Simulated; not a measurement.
# Cd4As3, a composed functional: a self-consistent calculation at fixed positions

Program: an electronic-structure code (development build), plane waves with its own PAW datasets. The cell is a crystal's, with a point defect. It was generated, and needn't be a real material.

## Input

Lengths are in Å, energies in eV and positions fractional. Keys for the starting density, mixing and convergence are left out.

```yaml
crystal:
  lattice:
    - [4.461238, -0.025426, 0.042669]
    - [-0.025426, 4.550801, -0.091639]
    - [0.102304, -0.219717, 10.908649]
  atoms:
    - { symbol: Cd, position: [0.975577, 0.528314, 0.182203] }
    - { symbol: Cd, position: [0.489802, 0.0004, 0.155859] }
    - { symbol: Cd, position: [0.011776, 0.492856, 0.846069] }
    - { symbol: Cd, position: [0.493906, 0.974898, 0.840605] }
    - { symbol: As, position: [0.480949, 0.513137, 0.292554] }
    - { symbol: As, position: [0.505708, 0.498703, 0.702938] }
    - { symbol: As, position: [0.999073, 0.984957, 0.987644] }
kpoints:
  mp_grid: { grid: [3, 3, 1], shift: [0, 0, 0] }
magnetization:
  spin_polarized: false
scf:
  occupations: { method: methfessel_paxton, width: 0.1097 }
hamiltonian:
  pseudopotentials: { kind: paw }
  xc: { exchange: pbesol, correlation: pbesol, exx: { coeff: 0.327 } }
basis:
  ecutwfc: 420
```

## Result

The hybrid ran on the mesh above. Its free energy and density were then corrected to a 4×4×2 mesh, by adding the change that a PBEsol run showed between the two meshes.

- Free energy: -47346.7355 eV per cell, -6763.8194 eV per atom (its zero depends on the PAW datasets)
- Valence electrons: 125
- k-points at the start of the run: 5
- Spin: not polarised

Electrons near each atom are the smooth valence density's integral over a sphere (radii in Å: Cd 1.40, As 1.40). The spheres may overlap, only waves up to 11 Å⁻¹ are summed, and the values aren't ionic charges.

| Atom | Electrons |
|---|---|
| Cd 1 | 18.79 |
| Cd 2 | 18.71 |
| Cd 3 | 18.76 |
| Cd 4 | 18.77 |
| As 5 | 14.03 |
| As 6 | 13.88 |
| As 7 | 14.07 |

Long-wave Fourier components of the smooth valence density, as its integral over the cell times exp(-iG·r), in electrons:

| h k l | d, Å | Re | Im |
|---|---|---|---|
| 0 0 1 | 10.901 | 46.3 | -0.44 |
| 0 0 2 | 5.450 | -40.7 | 4.27 |
| 0 1 0 | 4.548 | -12.4 | 6.82 |
| 1 0 0 | 4.460 | -12.5 | -1.35 |
| 0 1 -1 | 4.258 | 18.5 | 0.75 |
| 1 0 1 | 4.155 | 17.7 | -0.71 |
| 0 1 1 | 4.139 | 22.3 | 5.22 |
| 1 0 -1 | 4.101 | 15.5 | 0.22 |
| 0 0 3 | 3.634 | -31.0 | 10.3 |
| 0 1 -2 | 3.563 | 33.2 | -1.08 |
| 1 0 2 | 3.484 | 29.6 | 5.65 |
| 0 1 2 | 3.425 | 32.0 | -3.13 |
| 1 0 -2 | 3.421 | 22.9 | -4.86 |
| 1 -1 0 | 3.202 | -23.8 | -1.45 |

This state isn't known to be the ground state.
